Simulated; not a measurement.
# Li, PBE: a self-consistent calculation at fixed positions

Program: an electronic-structure code (development build), plane waves with its own PAW datasets. The system is an isolated atom, molecule or cluster in a periodic box.

## Input

Lengths are in Å, energies in eV and positions fractional. Keys for the starting density, mixing and convergence are left out.

```yaml
crystal:
  lattice:
    - [10.339377, 0.0, 0.0]
    - [0.0, 8.254767, 0.0]
    - [0.0, 0.0, 11.035664]
  atoms:
    - { symbol: Li, position: [0.824168, 0.1153, 0.492648] }
kpoints:
  mp_grid: { grid: [1, 1, 1], shift: [0.0, 0.0, 0.0] }
magnetization:
  spin_polarized: false
scf:
  occupations: { method: fermi_dirac }
  lower_state_search: "off"
hamiltonian:
  pseudopotentials: { kind: paw }
  xc: pbe
basis:
  ecutwfc: 420
```

## Result

- Free energy: -202.9769 eV per cell, -202.9769 eV per atom (its zero depends on the PAW datasets)
- Energy extrapolated to zero smearing: -202.9076 eV per cell
- Valence electrons: 3
- k-points at the start of the run: 1
- Spin: not polarised

Electrons near each atom are the smooth valence density's integral over a sphere (radii in Å: Li 1.40). The spheres may overlap, only waves up to 11 Å⁻¹ are summed, and the values aren't ionic charges.

| Atom | Electrons |
|---|---|
| Li 1 | 2.19 |

Long-wave Fourier components of the smooth valence density, as its integral over the cell times exp(-iG·r), in electrons:

| h k l | d, Å | Re | Im |
|---|---|---|---|
| 0 0 1 | 11.036 | -2.73 | -0.13 |
| 1 0 0 | 10.339 | 1.21 | 2.41 |
| 0 1 0 | 8.255 | 1.90 | -1.69 |
| 1 0 1 | 7.545 | -1.02 | -2.29 |
| 1 0 -1 | 7.545 | -1.23 | -2.19 |
| 0 1 1 | 6.610 | -1.86 | 1.50 |
| 0 1 -1 | 6.610 | -1.72 | 1.67 |
| 1 1 0 | 6.451 | 2.20 | 0.88 |
| 1 -1 0 | 6.451 | -0.61 | 2.29 |
| 1 1 1 | 5.569 | -2.06 | -0.93 |
| 1 1 -1 | 5.569 | -2.13 | -0.74 |
| 1 -1 1 | 5.569 | 0.68 | -2.15 |
| 1 -1 -1 | 5.569 | 0.48 | -2.21 |
| 0 0 2 | 5.518 | 2.26 | 0.21 |

This state isn't known to be the ground state.
